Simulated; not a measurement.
# F6AgZr, r2SCAN: a self-consistent calculation at fixed positions

Program: an electronic-structure code (development build), plane waves with its own PAW datasets. The cell is a known structure type with other elements put in, then strained and with its atoms displaced. It was generated, and needn't be a real material.

## Input

Lengths are in Å, energies in eV and positions fractional. Keys for the starting density, mixing and convergence are left out.

```yaml
crystal:
  lattice:
    - [5.200285, 0.046904, -0.019528]
    - [-2.485748, 4.465541, 0.018523]
    - [0.025563, -2.666434, 4.763228]
  atoms:
    - { symbol: F, position: [0.253872, 0.857596, 0.73865] }
    - { symbol: F, position: [0.746601, 0.143481, 0.262099] }
    - { symbol: F, position: [0.574407, 0.433445, 0.727648] }
    - { symbol: F, position: [0.423994, 0.562856, 0.275753] }
    - { symbol: F, position: [0.868399, 0.132694, 0.736198] }
    - { symbol: F, position: [0.130291, 0.873691, 0.254561] }
    - { symbol: Ag, position: [0.000542, 0.004146, 0.004759] }
    - { symbol: Zr, position: [0.505896, 0.002253, 0.501351] }
kpoints:
  mp_grid: { grid: [4, 5, 4], shift: [0.5, 0.0, 0.0] }
magnetization:
  spin_polarized: false
scf:
  occupations: { method: methfessel_paxton, width: 0.0198 }
  lower_state_search: "off"
hamiltonian:
  pseudopotentials: { kind: paw }
  xc: r2scan
basis:
  ecutwfc: 500
```

## Result

- Free energy: -16662.5405 eV per cell, -2082.8176 eV per atom (its zero depends on the PAW datasets)
- Energy extrapolated to zero smearing: -16662.5406 eV per cell
- Valence electrons: 73
- k-points at the start of the run: 40
- Spin: not polarised

Electrons near each atom are the smooth valence density's integral over a sphere (radii in Å: F 0.96, Ag 1.40, Zr 1.40). The spheres may overlap, only waves up to 11 Å⁻¹ are summed, and the values aren't ionic charges.

| Atom | Electrons |
|---|---|
| F 1 | 6.78 |
| F 2 | 6.80 |
| F 3 | 6.83 |
| F 4 | 6.82 |
| F 5 | 6.80 |
| F 6 | 6.79 |
| Ag 7 | 18.07 |
| Zr 8 | 11.25 |

Long-wave Fourier components of the smooth valence density, as the integral over the cell of the density times exp(-iG·r), in electrons:

| h k l | d, Å | Re | Im |
|---|---|---|---|
| 0 0 1 | 4.769 | 3.65 | -0.39 |
| 1 0 0 | 4.409 | 4.21 | 0.21 |
| 1 -1 0 | 4.258 | 4.47 | 0.42 |
| 0 1 -1 | 4.189 | 3.65 | 0.49 |
| 0 1 0 | 3.921 | 26.6 | -0.80 |
| 1 0 -1 | 3.762 | 24.8 | 0.07 |
| 1 -1 1 | 3.732 | 25.4 | -1.12 |
| 1 0 1 | 2.885 | 16.8 | -0.96 |
| 1 -1 -1 | 2.812 | 13.0 | 0.44 |
| 0 1 -2 | 2.703 | 13.4 | 1.22 |
| 1 1 -1 | 2.626 | 6.59 | -0.24 |
| 2 -1 0 | 2.598 | 0.30 | -0.30 |
| 1 -2 1 | 2.552 | -0.72 | -0.05 |
| 0 1 1 | 2.491 | 9.94 | -0.38 |

This state isn't known to be the ground state.
